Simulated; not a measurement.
# PdB2Ni3, PBE: a self-consistent calculation at fixed positions

Program: an electronic-structure code (development build), plane waves with its own PAW datasets. The cell is a known structure type with other elements put in, then strained and with its atoms displaced. It was generated, and needn't be a real material.

## Input

Lengths are in Å, energies in eV and positions fractional. Keys for the starting density, mixing and convergence are left out.

```yaml
crystal:
  lattice:
    - [2.338497, 4.210628, 0.028216]
    - [-2.223032, 4.143964, 0.105679]
    - [-0.046793, 0.046698, 2.837137]
  atoms:
    - { symbol: Pd, position: [0.982072, 0.015454, 0.994564] }
    - { symbol: B, position: [0.315945, 0.395514, 0.066494] }
    - { symbol: B, position: [0.635734, 0.689756, 0.040532] }
    - { symbol: Ni, position: [0.517371, 0.485793, 0.535239] }
    - { symbol: Ni, position: [0.479452, 0.994689, 0.530293] }
    - { symbol: Ni, position: [0.020102, 0.519514, 0.50393] }
kpoints:
  mp_grid: { grid: [5, 5, 6], shift: [0.0, 0.0, 0.0] }
magnetization:
  spin_polarized: false
scf:
  occupations: { method: fermi_dirac }
  lower_state_search: "off"
hamiltonian:
  pseudopotentials: { kind: paw }
  xc: pbe
basis:
  ecutwfc: 420
```

## Result

- Free energy: -24803.0349 eV per cell, -4133.8392 eV per atom (its zero depends on the PAW datasets)
- Energy extrapolated to zero smearing: -24802.9958 eV per cell
- Valence electrons: 78
- k-points at the start of the run: 76
- Spin: not polarised

Electrons near each atom are the smooth valence density's integral over a sphere (radii in Å: Pd 1.40, B 1.15, Ni 1.38). The spheres may overlap, only waves up to 11 Å⁻¹ are summed, and the values aren't ionic charges.

| Atom | Electrons |
|---|---|
| Pd 1 | 17.44 |
| B 2 | 3.68 |
| B 3 | 3.44 |
| Ni 4 | 18.99 |
| Ni 5 | 18.80 |
| Ni 6 | 18.83 |

Long-wave Fourier components of the smooth valence density, as its integral over the cell times exp(-iG·r), in electrons:

| h k l | d, Å | Re | Im |
|---|---|---|---|
| 1 1 0 | 4.174 | -1.91 | 1.39 |
| 1 0 0 | 4.051 | -3.30 | -0.99 |
| 0 1 0 | 3.952 | -3.39 | 0.29 |
| 0 0 1 | 2.835 | -25.7 | 5.23 |
| 2 1 0 | 2.407 | -0.46 | 10.7 |
| 1 1 1 | 2.382 | 20.7 | 0.00 |
| 0 1 1 | 2.355 | 20.0 | -1.35 |
| 1 2 0 | 2.345 | -1.72 | -8.82 |
| 1 0 -1 | 2.338 | 19.6 | 6.58 |
| 1 1 -1 | 2.310 | 19.2 | -1.25 |
| 1 0 1 | 2.307 | 19.1 | -1.25 |
| 1 -1 0 | 2.279 | -1.65 | -0.70 |
| 0 1 -1 | 2.256 | 19.1 | -1.43 |
| 2 2 0 | 2.087 | 37.5 | -1.68 |

This state isn't known to be the ground state.
